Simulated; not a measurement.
# Br3Cd2I, a composed functional: a self-consistent calculation at fixed positions

Program: an electronic-structure code (development build), plane waves with its own PAW datasets. The cell is a crystal's, with a point defect. It was generated, and needn't be a real material.

## Input

Lengths are in Å, energies in eV and positions fractional. Keys for the starting density, mixing and convergence are left out.

```yaml
crystal:
  lattice:
    - [2.103385, 3.529635, -0.017831]
    - [-2.100487, 3.527961, -0.022732]
    - [0.015448, -0.073819, 13.228076]
  atoms:
    - { symbol: Br, position: [0.262595, 0.338203, 0.982573] }
    - { symbol: Br, position: [0.655923, 0.699454, 0.513501] }
    - { symbol: Cd, position: [0.342799, 0.256325, 0.359186] }
    - { symbol: Cd, position: [0.754591, 0.609303, 0.891937] }
    - { symbol: I, position: [0.999731, 0.991504, 0.26265] }
    - { symbol: Br, position: [0.017975, 0.002556, 0.742246] }
kpoints:
  mp_grid: { grid: [5, 5, 2], shift: [0.0, 0.0, 0.0] }
magnetization:
  spin_polarized: false
scf:
  occupations: { method: fermi_dirac }
  lower_state_search: "off"
hamiltonian:
  pseudopotentials: { kind: paw }
  xc: { exchange: rpw86, correlation: none }
basis:
  ecutwfc: 420
```

## Result

- Free energy: -32265.9342 eV per cell, -5377.6557 eV per atom (its zero depends on the PAW datasets)
- Energy extrapolated to zero smearing: -32265.9339 eV per cell
- Valence electrons: 78
- k-points at the start of the run: 26
- Spin: not polarised

Electrons near each atom are the smooth valence density's integral over a sphere (radii in Å: Br 1.40, Cd 1.40, I 1.40). The spheres may overlap, only waves up to 11 Å⁻¹ are summed, and the values aren't ionic charges.

| Atom | Electrons |
|---|---|
| Br 1 | 6.30 |
| Br 2 | 5.96 |
| Cd 3 | 18.75 |
| Cd 4 | 18.78 |
| I 5 | 15.24 |
| Br 6 | 5.94 |

Long-wave Fourier components of the smooth valence density, as its integral over the cell times exp(-iG·r), in electrons:

| h k l | d, Å | Re | Im |
|---|---|---|---|
| 0 0 1 | 13.227 | 1.06 | -11.2 |
| 0 0 2 | 6.614 | -8.90 | 37.3 |
| 0 0 3 | 4.409 | 10.5 | 17.5 |
| 1 0 0 | 3.613 | 5.27 | 1.34 |
| 0 1 0 | 3.610 | 0.13 | -4.54 |
| 1 1 0 | 3.529 | -11.8 | -3.06 |
| 0 1 -1 | 3.490 | 6.14 | 24.6 |
| 1 0 -1 | 3.489 | 24.2 | 13.9 |
| 1 0 1 | 3.482 | -11.9 | 11.1 |
| 0 1 1 | 3.476 | -26.7 | -4.71 |
| 1 1 -1 | 3.419 | -16.1 | -4.03 |
| 1 1 1 | 3.400 | 12.8 | -14.1 |
| 0 0 4 | 3.307 | -6.16 | -2.17 |
| 0 1 -2 | 3.179 | -24.3 | 14.3 |

This state isn't known to be the ground state.
